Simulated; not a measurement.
# GaTl2As2S6, r2SCAN: a self-consistent calculation at fixed positions

Program: an electronic-structure code (development build), plane waves with its own PAW datasets. The cell is a known structure type with other elements put in, then strained and with its atoms displaced. It was generated, and needn't be a real material.

## Input

Lengths are in Å, energies in eV and positions fractional. Keys for the starting density, mixing and convergence are left out.

```yaml
crystal:
  lattice:
    - [6.913672, 0.119069, 0.012628]
    - [-3.353719, 5.614009, 0.117439]
    - [0.013543, 0.153251, 6.978845]
  atoms:
    - { symbol: Ga, position: [0.991229, 0.999998, 0.998719] }
    - { symbol: Tl, position: [0.322003, 0.665323, 0.372158] }
    - { symbol: Tl, position: [0.660918, 0.327186, 0.635779] }
    - { symbol: As, position: [0.356003, 0.673211, 0.91794] }
    - { symbol: As, position: [0.678624, 0.338809, 0.080181] }
    - { symbol: S, position: [0.209647, 0.341517, 0.770868] }
    - { symbol: S, position: [0.665183, 0.871796, 0.771832] }
    - { symbol: S, position: [0.13709, 0.800164, 0.744598] }
    - { symbol: S, position: [0.797449, 0.677881, 0.243873] }
    - { symbol: S, position: [0.325431, 0.108545, 0.225648] }
    - { symbol: S, position: [0.881044, 0.215657, 0.230672] }
kpoints:
  mp_grid: { grid: [3, 3, 3], shift: [0.0, 0.5, 0.0] }
magnetization:
  spin_polarized: false
scf:
  occupations: { method: fermi_dirac }
  lower_state_search: "off"
hamiltonian:
  pseudopotentials: { kind: paw }
  xc: r2scan
basis:
  ecutwfc: 500
```

## Result

- Free energy: -41874.6923 eV per cell, -3806.7902 eV per atom (its zero depends on the PAW datasets)
- Energy extrapolated to zero smearing: -41874.6091 eV per cell
- Valence electrons: 105
- k-points at the start of the run: 14
- Spin: not polarised

Electrons near each atom are the smooth valence density's integral over a sphere (radii in Å: Ga 1.40, Tl 1.40, As 1.40, S 1.32). The spheres may overlap, only waves up to 11 Å⁻¹ are summed, and the values aren't ionic charges.

| Atom | Electrons |
|---|---|
| Ga 1 | 11.83 |
| Tl 2 | 11.13 |
| Tl 3 | 11.13 |
| As 4 | 14.34 |
| As 5 | 14.16 |
| S 6 | 5.35 |
| S 7 | 5.43 |
| S 8 | 5.17 |
| S 9 | 5.26 |
| S 10 | 5.22 |
| S 11 | 5.34 |

Long-wave Fourier components of the smooth valence density, as its integral over the cell times exp(-iG·r), in electrons:

| h k l | d, Å | Re | Im |
|---|---|---|---|
| 0 0 1 | 6.974 | 23.2 | 0.62 |
| 1 0 0 | 5.995 | -8.11 | 0.96 |
| 1 -1 0 | 5.810 | -8.10 | 1.36 |
| 0 1 0 | 5.667 | -7.04 | 0.85 |
| 1 0 1 | 4.604 | 10.2 | -0.10 |
| 1 -1 -1 | 4.509 | 13.2 | 1.05 |
| 0 1 1 | 4.495 | 2.56 | -0.56 |
| 1 0 -1 | 4.490 | 1.13 | 5.07 |
| 1 -1 1 | 4.420 | 2.70 | 2.79 |
| 0 1 -1 | 4.307 | 11.1 | -0.88 |
| 0 0 2 | 3.487 | 0.73 | -0.15 |
| 2 -1 0 | 3.455 | 39.4 | -0.97 |
| 1 1 0 | 3.365 | 39.3 | -2.02 |
| 1 -2 0 | 3.267 | 38.7 | -1.37 |

This state isn't known to be the ground state.
